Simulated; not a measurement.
# Te6BeTi, PBE: a self-consistent calculation at fixed positions

Program: an electronic-structure code (development build), plane waves with its own PAW datasets. The cell is a known structure type with other elements put in, then strained and with its atoms displaced. It was generated, and needn't be a real material.

## Input

Lengths are in Å, energies in eV and positions fractional. Keys for the starting density, mixing and convergence are left out.

```yaml
crystal:
  lattice:
    - [7.221697, -0.157179, -0.101812]
    - [-3.74697, 6.051935, 0.145676]
    - [-3.746068, 2.166273, 6.458015]
  atoms:
    - { symbol: Te, position: [0.363602, 0.943379, 0.221073] }
    - { symbol: Te, position: [0.065867, 0.2334, 0.216587] }
    - { symbol: Te, position: [0.774547, 0.665768, 0.218606] }
    - { symbol: Te, position: [0.630623, 0.106591, 0.783541] }
    - { symbol: Te, position: [0.99721, 0.844775, 0.755859] }
    - { symbol: Te, position: [0.222009, 0.396912, 0.800546] }
    - { symbol: Be, position: [0.008473, 0.029033, 0.994644] }
    - { symbol: Ti, position: [0.50446, 0.50521, 0.47186] }
kpoints:
  mp_grid: { grid: [3, 3, 3], shift: [0.0, 0.0, 0.5] }
magnetization:
  spin_polarized: false
scf:
  occupations: { method: fermi_dirac }
  lower_state_search: "off"
hamiltonian:
  pseudopotentials: { kind: paw }
  xc: pbe
basis:
  ecutwfc: 420
```

## Result

- Free energy: -44469.7021 eV per cell, -5558.7128 eV per atom (its zero depends on the PAW datasets)
- Energy extrapolated to zero smearing: -44469.5386 eV per cell
- Valence electrons: 110
- k-points at the start of the run: 14
- Spin: not polarised

Electrons near each atom are the smooth valence density's integral over a sphere (radii in Å: Te 1.40, Be 1.31, Ti 1.40). The spheres may overlap, only waves up to 11 Å⁻¹ are summed, and the values aren't ionic charges.

| Atom | Electrons |
|---|---|
| Te 1 | 13.95 |
| Te 2 | 13.96 |
| Te 3 | 14.00 |
| Te 4 | 13.97 |
| Te 5 | 13.88 |
| Te 6 | 13.96 |
| Be 7 | 2.05 |
| Ti 8 | 10.43 |

Long-wave Fourier components of the smooth valence density, as its integral over the cell times exp(-iG·r), in electrons:

| h k l | d, Å | Re | Im |
|---|---|---|---|
| 0 0 1 | 6.371 | 7.18 | -2.01 |
| 1 -1 -1 | 6.053 | -2.19 | 10.0 |
| 1 0 0 | 5.762 | 3.53 | -5.23 |
| 0 1 0 | 5.648 | 5.88 | -2.34 |
| 1 -1 0 | 5.165 | 16.5 | -0.11 |
| 1 0 -1 | 5.134 | 10.9 | -5.71 |
| 0 1 1 | 5.131 | 18.5 | -1.62 |
| 1 -1 -2 | 3.881 | 11.2 | 2.46 |
| 1 0 1 | 3.738 | 9.97 | 0.30 |
| 0 1 -1 | 3.676 | 2.92 | -5.28 |
| 2 -1 -1 | 3.607 | -26.7 | -3.70 |
| 1 -2 -1 | 3.550 | -22.4 | -10.3 |
| 1 1 0 | 3.421 | -10.6 | 1.97 |
| 0 1 2 | 3.264 | -11.9 | -5.43 |

This state isn't known to be the ground state.
